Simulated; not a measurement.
# Rh3Te3, a composed functional: a self-consistent calculation at fixed positions

Program: an electronic-structure code (development build), plane waves with its own PAW datasets. The cell is a known structure type with other elements put in, at an estimated volume. It was generated, and needn't be a real material.

## Input

Lengths are in Å, energies in eV and positions fractional. Keys for the starting density, mixing and convergence are left out.

```yaml
crystal:
  lattice:
    - [6.4850701, 0.0, 0.0]
    - [-2.90374794, 5.79865282, 0.0]
    - [-2.90374794, -4.70157198, 3.39406056]
  atoms:
    - { symbol: Rh, position: [0.0, 0.33, 0.0] }
    - { symbol: Rh, position: [0.0, 0.0, 0.33] }
    - { symbol: Rh, position: [0.33, 0.0, 0.0] }
    - { symbol: Te, position: [0.7, 0.7, 0.43] }
    - { symbol: Te, position: [0.43, 0.7, 0.7] }
    - { symbol: Te, position: [0.7, 0.43, 0.7] }
kpoints:
  mp_grid: { grid: [5, 5, 5], shift: [0.0, 0.0, 0.0] }
magnetization:
  spin_polarized: false
scf:
  occupations: { method: tetrahedron }
  lower_state_search: "off"
hamiltonian:
  pseudopotentials: { kind: paw }
  xc: { exchange: rpbe, correlation: pbe }
basis:
  ecutwfc: 420
```

## Result

- Free energy: -40195.8960 eV per cell, -6699.3160 eV per atom (its zero depends on the PAW datasets)
- Valence electrons: 99
- k-points at the start of the run: 19
- Spin: not polarised

Electrons near each atom are the smooth valence density's integral over a sphere (radii in Å: Rh 1.40, Te 1.40). The spheres may overlap, only waves up to 11 Å⁻¹ are summed, and the values aren't ionic charges.

| Atom | Electrons |
|---|---|
| Rh 1 | 16.35 |
| Rh 2 | 16.35 |
| Rh 3 | 16.35 |
| Te 4 | 14.27 |
| Te 5 | 14.27 |
| Te 6 | 14.27 |

Long-wave Fourier components of the smooth valence density, as its integral over the cell times exp(-iG·r), in electrons:

| h k l | d, Å | Re | Im |
|---|---|---|---|
| 0 1 -1 | 5.518 | 10.4 | 0.00 |
| 1 0 -1 | 5.518 | 10.4 | 0.00 |
| 1 -1 0 | 5.518 | 10.4 | 0.00 |
| 1 0 0 | 3.394 | 2.29 | 4.85 |
| 0 1 0 | 3.394 | 2.29 | 4.85 |
| 0 0 1 | 3.394 | 2.29 | 4.85 |
| 2 -1 -1 | 3.186 | -28.8 | 7.34 |
| 1 1 -2 | 3.186 | -28.8 | -7.34 |
| 1 -2 1 | 3.186 | -28.8 | -7.34 |
| 1 1 -1 | 2.891 | -22.5 | -15.2 |
| 1 -1 1 | 2.891 | -22.5 | -15.2 |
| 1 -1 -1 | 2.891 | -22.5 | 15.2 |
| 0 2 -2 | 2.759 | -8.90 | 0.00 |
| 2 0 -2 | 2.759 | -8.90 | 0.00 |

This state isn't known to be the ground state.
